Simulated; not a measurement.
# EuO3Si, revPBE: a self-consistent calculation at fixed positions

Program: an electronic-structure code (development build), plane waves with its own PAW datasets. The cell is a known structure type with other elements put in, then strained and with its atoms displaced. It was generated, and needn't be a real material.

## Input

Lengths are in Å, energies in eV and positions fractional. Keys for the starting density, mixing and convergence are left out.

```yaml
crystal:
  lattice:
    - [4.111829, -0.063089, 0.130558]
    - [-0.063089, 4.017625, 0.074811]
    - [0.130558, 0.074811, 4.058129]
  atoms:
    - { symbol: Eu, position: [0.982603, 0.003455, 0.004583] }
    - { symbol: O, position: [0.494305, 0.495294, 0.016396] }
    - { symbol: O, position: [0.002835, 0.474277, 0.505376] }
    - { symbol: O, position: [0.500705, 0.983605, 0.489451] }
    - { symbol: Si, position: [0.502478, 0.466194, 0.484738] }
kpoints:
  mp_grid: { grid: [5, 5, 5], shift: [0.5, 0.5, 0.0] }
magnetization:
  spin_polarized: false
scf:
  occupations: { method: gaussian, width: 0.0226 }
  lower_state_search: "off"
hamiltonian:
  pseudopotentials: { kind: paw }
  xc: revpbe
basis:
  ecutwfc: 420
```

## Result

- Free energy: -11115.1784 eV per cell, -2223.0357 eV per atom (its zero depends on the PAW datasets)
- Energy extrapolated to zero smearing: -11115.1727 eV per cell
- Valence electrons: 39
- k-points at the start of the run: 63
- Spin: not polarised

Electrons near each atom are the smooth valence density's integral over a sphere (radii in Å: Eu 1.40, O 0.95, Si 1.40). The spheres may overlap, only waves up to 11 Å⁻¹ are summed, and the values aren't ionic charges.

| Atom | Electrons |
|---|---|
| Eu 1 | 14.59 |
| O 2 | 5.64 |
| O 3 | 5.62 |
| O 4 | 5.64 |
| Si 5 | 3.73 |

Long-wave Fourier components of the smooth valence density, as the integral over the cell of the density times exp(-iG·r), in electrons:

| h k l | d, Å | Re | Im |
|---|---|---|---|
| 1 0 0 | 4.104 | 5.01 | 1.10 |
| 0 0 1 | 4.050 | 5.03 | -1.22 |
| 0 1 0 | 4.014 | 5.10 | -1.09 |
| 1 0 1 | 2.981 | 5.91 | 1.67 |
| 1 -1 0 | 2.918 | 5.77 | 2.35 |
| 0 1 1 | 2.907 | 5.73 | -0.08 |
| 1 1 0 | 2.824 | 5.53 | 0.18 |
| 0 1 -1 | 2.797 | 5.39 | 0.25 |
| 1 0 -1 | 2.793 | 5.37 | 0.19 |
| 1 1 1 | 2.398 | 18.6 | 1.20 |
| 1 -1 1 | 2.388 | 18.4 | -0.48 |
| 1 -1 -1 | 2.347 | 18.0 | 0.56 |
| 1 1 -1 | 2.242 | 17.1 | 2.11 |
| 2 0 0 | 2.052 | 15.4 | 1.42 |

This state isn't known to be the ground state. Spin polarisation was switched off, and a magnetic state may lie much lower.
